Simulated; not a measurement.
# Te6Pb2Ge2, PBE: a self-consistent calculation at fixed positions

Program: an electronic-structure code (development build), plane waves with its own PAW datasets. The cell is a known structure type with other elements put in, then strained and with its atoms displaced. It was generated, and needn't be a real material.

## Input

Lengths are in Å, energies in eV and positions fractional. Keys for the starting density, mixing and convergence are left out.

```yaml
crystal:
  lattice:
    - [6.684856, -0.143828, -0.071267]
    - [-3.466987, 6.249821, -0.0595]
    - [-3.455274, 2.021274, 6.838933]
  atoms:
    - { symbol: Te, position: [0.921873, 0.718147, 0.746342] }
    - { symbol: Te, position: [0.282977, 0.443638, 0.742147] }
    - { symbol: Te, position: [0.532047, 0.095569, 0.737592] }
    - { symbol: Te, position: [0.085242, 0.279556, 0.261497] }
    - { symbol: Te, position: [0.694791, 0.521204, 0.260672] }
    - { symbol: Te, position: [0.461139, 0.913665, 0.258095] }
    - { symbol: Pb, position: [0.321022, 0.679308, 0.988692] }
    - { symbol: Pb, position: [0.67173, 0.334035, 0.007103] }
    - { symbol: Ge, position: [0.046365, 0.919422, 0.190179] }
    - { symbol: Ge, position: [0.913362, 0.043259, 0.814793] }
kpoints:
  mp_grid: { grid: [3, 3, 3], shift: [0.5, 0.0, 0.5] }
magnetization:
  spin_polarized: false
scf:
  occupations: { method: fermi_dirac }
  lower_state_search: "off"
hamiltonian:
  pseudopotentials: { kind: paw }
  xc: pbe
basis:
  ecutwfc: 420
```

## Result

- Free energy: -74278.5447 eV per cell, -7427.8545 eV per atom (its zero depends on the PAW datasets)
- Energy extrapolated to zero smearing: -74278.4766 eV per cell
- Valence electrons: 152
- k-points at the start of the run: 14
- Spin: not polarised

Electrons near each atom are the smooth valence density's integral over a sphere (radii in Å: Te 1.40, Pb 1.40, Ge 1.40). The spheres may overlap, only waves up to 11 Å⁻¹ are summed, and the values aren't ionic charges.

| Atom | Electrons |
|---|---|
| Te 1 | 14.26 |
| Te 2 | 14.16 |
| Te 3 | 14.23 |
| Te 4 | 14.17 |
| Te 5 | 14.18 |
| Te 6 | 14.20 |
| Pb 7 | 12.33 |
| Pb 8 | 12.34 |
| Ge 9 | 12.91 |
| Ge 10 | 12.96 |

Long-wave Fourier components of the smooth valence density, as its integral over the cell times exp(-iG·r), in electrons:

| h k l | d, Å | Re | Im |
|---|---|---|---|
| 0 0 1 | 6.831 | 29.0 | 0.18 |
| 0 1 0 | 5.962 | 3.38 | -0.51 |
| 1 -1 -1 | 5.748 | -0.12 | -0.92 |
| 1 0 0 | 5.508 | 1.90 | 0.98 |
| 0 1 1 | 5.213 | 0.56 | 3.07 |
| 1 -1 0 | 5.156 | 0.71 | -2.64 |
| 1 0 -1 | 5.105 | 0.79 | 0.51 |
| 0 1 -1 | 4.006 | -2.85 | 1.25 |
| 1 -1 -2 | 3.899 | -4.84 | 0.43 |
| 1 0 1 | 3.769 | -1.44 | 1.42 |
| 1 -2 -1 | 3.571 | 5.99 | 0.71 |
| 1 1 0 | 3.439 | 9.52 | 5.08 |
| 0 0 2 | 3.416 | -59.5 | 1.72 |
| 1 0 -2 | 3.397 | -8.06 | -1.07 |

This state isn't known to be the ground state.
